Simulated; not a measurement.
# O6PtNa2H6, r2SCAN: a self-consistent calculation at fixed positions

Program: an electronic-structure code (development build), plane waves with its own PAW datasets. The cell is a slab in vacuum. It was generated, and needn't be a real material.

## Input

Lengths are in Å, energies in eV and positions fractional. Keys for the starting density, mixing and convergence are left out.

```yaml
crystal:
  lattice:
    - [15.578831, 0.0, 0.0]
    - [0.213304, -4.892893, 0.0]
    - [0.0, 0.0, 18.80873591]
  atoms:
    - { symbol: O, position: [0.648749, 0.272779, 0.46915738] }
    - { symbol: O, position: [0.060856, 0.253075, 0.51695191] }
    - { symbol: O, position: [0.877986, 0.249641, 0.47596636] }
    - { symbol: O, position: [0.958333, 0.721295, 0.53714815] }
    - { symbol: O, position: [0.551646, 0.747949, 0.49216586] }
    - { symbol: O, position: [0.730088, 0.735422, 0.53020914] }
    - { symbol: Pt, position: [0.981226, 0.994557, 0.45191766] }
    - { symbol: Na, position: [0.198764, 0.993497, 0.4863844] }
    - { symbol: Na, position: [0.41432, 0.000444, 0.52169473] }
    - { symbol: H, position: [0.692882, 0.387134, 0.47904421] }
    - { symbol: H, position: [0.032163, 0.408134, 0.53875764] }
    - { symbol: H, position: [0.513895, 0.397155, 0.54808234] }
    - { symbol: H, position: [0.915943, 0.598523, 0.53117086] }
    - { symbol: H, position: [0.581406, 0.593113, 0.47195851] }
    - { symbol: H, position: [0.095993, 0.598013, 0.45989611] }
kpoints:
  mp_grid: { grid: [2, 4, 1], shift: [0.5, 0.0, 0.0] }
magnetization:
  spin_polarized: false
scf:
  occupations: { method: fermi_dirac }
  lower_state_search: "off"
hamiltonian:
  pseudopotentials: { kind: paw }
  xc: r2scan
efield:
  axis: 3
  dipole_correction: true
basis:
  ecutwfc: 500
```

## Result

- Free energy: -18996.3826 eV per cell, -1266.4255 eV per atom (its zero depends on the PAW datasets)
- Energy extrapolated to zero smearing: -18996.0699 eV per cell
- Valence electrons: 78
- k-points at the start of the run: 4
- Spin: not polarised

Electrons near each atom are the smooth valence density's integral over a sphere (radii in Å: O 0.95, Pt 1.40, Na 1.40, H 0.66). The spheres may overlap, only waves up to 11 Å⁻¹ are summed, and the values aren't ionic charges.

| Atom | Electrons |
|---|---|
| O 1 | 5.61 |
| O 2 | 5.73 |
| O 3 | 5.33 |
| O 4 | 5.76 |
| O 5 | 5.61 |
| O 6 | 5.11 |
| Pt 7 | 16.55 |
| Na 8 | 8.11 |
| Na 9 | 8.10 |
| H 10 | 1.17 |
| H 11 | 1.07 |
| H 12 | 0.42 |
| H 13 | 1.18 |
| H 14 | 1.09 |
| H 15 | 0.49 |

Long-wave Fourier components of the smooth valence density, as its integral over the cell times exp(-iG·r), in electrons:

| h k l | d, Å | Re | Im |
|---|---|---|---|
| 0 0 1 | 18.809 | -75.6 | -3.84 |
| 1 0 0 | 15.564 | 18.9 | 7.12 |
| 1 0 1 | 11.991 | -16.9 | -10.8 |
| 1 0 -1 | 11.991 | -18.6 | -2.62 |
| 0 0 2 | 9.404 | 68.8 | 6.95 |
| 1 0 2 | 8.049 | 13.0 | 13.0 |
| 1 0 -2 | 8.049 | 16.1 | -1.90 |
| 2 0 0 | 7.782 | 22.6 | -2.21 |
| 2 0 1 | 7.191 | -22.5 | -0.17 |
| 2 0 -1 | 7.191 | -20.3 | 4.80 |
| 0 0 3 | 6.270 | -58.7 | -8.82 |
| 2 0 2 | 5.995 | 20.4 | 1.79 |
| 2 0 -2 | 5.995 | 16.1 | -7.00 |
| 1 0 3 | 5.816 | -7.78 | -13.3 |

This state isn't known to be the ground state.
